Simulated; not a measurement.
# I6Tl2Pb2, B3LYP: a self-consistent calculation at fixed positions

Program: an electronic-structure code (development build), plane waves with its own PAW datasets. The cell is strained, with displaced atoms. It was generated, and needn't be a real material.

## Input

Lengths are in Å, energies in eV and positions fractional. Keys for the starting density, mixing and convergence are left out.

```yaml
crystal:
  lattice:
    - [4.525743, 0.070434, 0.030516]
    - [2.14953, -7.459315, -0.160547]
    - [-0.078232, -0.280083, -11.655027]
  atoms:
    - { symbol: I, position: [0.94187, 0.167496, 0.743852] }
    - { symbol: I, position: [0.138666, 0.835243, 0.231225] }
    - { symbol: Tl, position: [0.25095, 0.548845, 0.767966] }
    - { symbol: Tl, position: [0.733108, 0.495997, 0.264945] }
    - { symbol: I, position: [0.606264, 0.747969, 0.921695] }
    - { symbol: I, position: [0.363411, 0.317442, 0.441917] }
    - { symbol: I, position: [0.351157, 0.315589, 0.075504] }
    - { symbol: I, position: [0.618769, 0.673605, 0.59088] }
    - { symbol: Pb, position: [0.033109, 0.996099, 0.0038] }
    - { symbol: Pb, position: [0.005783, 0.978396, 0.458163] }
kpoints:
  mp_grid: { grid: [3, 2, 1], shift: [0, 0, 0] }
magnetization:
  spin_polarized: false
scf:
  occupations: { method: fermi_dirac, width: 0.0256 }
hamiltonian:
  pseudopotentials: { kind: paw }
  xc: b3lyp
basis:
  ecutwfc: 420
```

## Result

The hybrid ran on the mesh above. Its free energy and density were then corrected to a 4×3×2 mesh, by adding the change that a BLYP run showed between the two meshes.

- Free energy: -91937.4757 eV per cell, -9193.7476 eV per atom (its zero depends on the PAW datasets)
- Valence electrons: 156
- k-points at the start of the run: 4
- Spin: not polarised

Electrons near each atom are the smooth valence density's integral over a sphere (radii in Å: I 1.40, Tl 1.40, Pb 1.40). The spheres may overlap, only waves up to 11 Å⁻¹ are summed, and the values aren't ionic charges.

| Atom | Electrons |
|---|---|
| I 1 | 15.11 |
| I 2 | 15.20 |
| Tl 3 | 11.21 |
| Tl 4 | 11.19 |
| I 5 | 15.16 |
| I 6 | 15.10 |
| I 7 | 15.12 |
| I 8 | 15.13 |
| Pb 9 | 11.88 |
| Pb 10 | 11.78 |

Long-wave Fourier components of the smooth valence density, as the integral over the cell of the density times exp(-iG·r), in electrons:

| h k l | d, Å | Re | Im |
|---|---|---|---|
| 0 0 1 | 11.645 | 1.95 | -0.28 |
| 0 1 0 | 7.486 | -2.36 | 5.68 |
| 0 1 1 | 6.436 | 4.30 | 1.98 |
| 0 1 -1 | 6.166 | 9.67 | 5.32 |
| 0 0 2 | 5.822 | 5.01 | 1.63 |
| 0 1 2 | 4.705 | 12.5 | 0.22 |
| 0 1 -2 | 4.494 | 15.5 | -9.20 |
| 1 0 0 | 4.367 | 3.00 | -11.2 |
| 1 1 0 | 4.295 | 22.9 | -7.07 |
| 1 0 -1 | 4.124 | 13.7 | -3.87 |
| 1 0 1 | 4.055 | -11.9 | -6.56 |
| 1 1 1 | 4.032 | 10.2 | -4.12 |
| 1 1 -1 | 4.027 | -16.3 | 4.46 |
| 0 0 3 | 3.881 | -1.47 | -6.43 |

This state isn't known to be the ground state.
